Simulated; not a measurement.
# CuO2Cr, a composed functional: a self-consistent calculation at fixed positions

Program: an electronic-structure code (development build), plane waves with its own PAW datasets. The cell matches entry 8104066 of the Crystallography Open Database, at 1.010 times its volume per atom.

## Input

Lengths are in Å, energies in eV and positions fractional. Keys for the starting density, mixing and convergence are left out.

```yaml
crystal:
  lattice:
    - [1.49161857, 0.86118975, 5.71885778]
    - [-1.49161857, 0.86118975, 5.71885778]
    - [0.0, -1.72236947, 5.71885778]
  atoms:
    - { symbol: Cu, position: [0.0, 0.0, 0.0], spin: 1.0 }
    - { symbol: O, position: [0.10792, 0.10792, 0.10792], spin: 0.0 }
    - { symbol: O, position: [0.89208, 0.89208, 0.89208], spin: 0.0 }
    - { symbol: Cr, position: [0.5, 0.5, 0.5], spin: -3.0 }
kpoints:
  mp_grid: { grid: [4, 4, 4], shift: [0, 0, 0] }
magnetization:
  spin_polarized: true
scf:
  occupations: { method: cold, width: 0.1562 }
hamiltonian:
  pseudopotentials: { kind: paw }
  xc:
    exchange: pbe
    correlation: pbe
    exx: [{ coeff: 0.267, omega: 1.065 }, { coeff: 0.111 }]
basis:
  ecutwfc: 420
```

## Result

The hybrid ran on the mesh above. Its free energy and density were then corrected to a 7×7×7 mesh, by adding the change that a PBE run showed between the two meshes.

- Free energy: -11136.9101 eV per cell, -2784.2275 eV per atom (its zero depends on the PAW datasets)
- Valence electrons: 45
- k-points at the start of the run: 13
- Spin: collinear
- Total spin moment of the cell: about -3.0 μB

Electrons near each atom are the smooth valence density's integral over a sphere (radii in Å: Cu 1.40, O 0.95, Cr 1.40). The spheres may overlap, only waves up to 11 Å⁻¹ are summed, and the values aren't ionic charges. The spin moments are the program's own, from other spheres that don't overlap.

| Atom | Electrons | Spin moment, μB |
|---|---|---|
| Cu 1 | 18.96 | 0.00 |
| O 2 | 5.80 | 0.00 |
| O 3 | 5.80 | 0.00 |
| Cr 4 | 14.03 | -2.48 |

Long-wave Fourier components of the smooth valence density, as its integral over the cell times exp(-iG·r), in electrons:

| h k l | d, Å | Re | Im |
|---|---|---|---|
| 1 1 1 | 5.719 | 0.29 | 0.00 |
| 2 2 2 | 2.859 | 18.1 | 0.00 |
| 0 0 1 | 2.555 | 11.4 | 0.00 |
| 0 1 0 | 2.555 | 11.4 | 0.00 |
| 1 0 0 | 2.555 | 11.4 | 0.00 |
| 1 1 0 | 2.474 | 22.9 | 0.00 |
| 0 1 1 | 2.474 | 22.9 | 0.00 |
| 1 0 1 | 2.474 | 22.9 | 0.00 |
| 1 2 1 | 2.213 | 13.4 | 0.00 |
| 2 1 1 | 2.213 | 13.4 | 0.00 |
| 1 1 2 | 2.213 | 13.4 | 0.00 |
| 2 2 1 | 2.064 | -1.24 | 0.00 |
| 1 2 2 | 2.064 | -1.24 | 0.00 |
| 2 1 2 | 2.064 | -1.24 | 0.00 |

This state isn't known to be the ground state.
